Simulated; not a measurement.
# Pd, a composed functional: a self-consistent calculation at fixed positions

Program: an electronic-structure code (development build), plane waves with its own PAW datasets. The system is an isolated atom, molecule or cluster in a periodic box.

## Input

Lengths are in Å, energies in eV and positions fractional. Keys for the starting density, mixing and convergence are left out.

```yaml
crystal:
  lattice:
    - [10.829361, 0.0, 0.0]
    - [0.0, 10.030893, 0.0]
    - [0.0, 0.0, 9.46029]
  atoms:
    - { symbol: Pd, position: [0.64109, 0.423684, 0.355829] }
kpoints:
  mp_grid: { grid: [1, 1, 1], shift: [0.0, 0.0, 0.0] }
magnetization:
  spin_polarized: false
scf:
  occupations: { method: fermi_dirac }
  lower_state_search: "off"
hamiltonian:
  pseudopotentials: { kind: paw }
  xc: { exchange: r2scan, correlation: pbe }
basis:
  ecutwfc: 500
```

## Result

- Free energy: -6981.0904 eV per cell, -6981.0904 eV per atom (its zero depends on the PAW datasets)
- Energy extrapolated to zero smearing: -6981.0856 eV per cell
- Valence electrons: 18
- k-points at the start of the run: 1
- Spin: not polarised

Electrons near each atom are the smooth valence density's integral over a sphere (radii in Å: Pd 1.40). The spheres may overlap, only waves up to 11 Å⁻¹ are summed, and the values aren't ionic charges.

| Atom | Electrons |
|---|---|
| Pd 1 | 17.07 |

Long-wave Fourier components of the smooth valence density, as its integral over the cell times exp(-iG·r), in electrons:

| h k l | d, Å | Re | Im |
|---|---|---|---|
| 1 0 0 | 10.829 | -11.0 | 13.5 |
| 0 1 0 | 10.031 | -15.3 | -7.97 |
| 0 0 1 | 9.460 | -10.6 | -13.5 |
| 1 1 0 | 7.359 | 15.3 | -6.61 |
| 1 -1 0 | 7.359 | 3.39 | -16.3 |
| 1 0 1 | 7.125 | 16.6 | 0.32 |
| 1 0 -1 | 7.125 | -3.65 | -16.2 |
| 0 1 1 | 6.882 | 3.05 | 16.2 |
| 0 1 -1 | 6.882 | 15.0 | -6.83 |
| 1 1 1 | 5.809 | -14.0 | -7.64 |
| 1 1 -1 | 5.809 | -4.07 | 15.4 |
| 1 -1 1 | 5.809 | -14.3 | 7.10 |
| 1 -1 -1 | 5.809 | 10.3 | 12.2 |
| 2 0 0 | 5.415 | -3.15 | -15.4 |

This state isn't known to be the ground state.
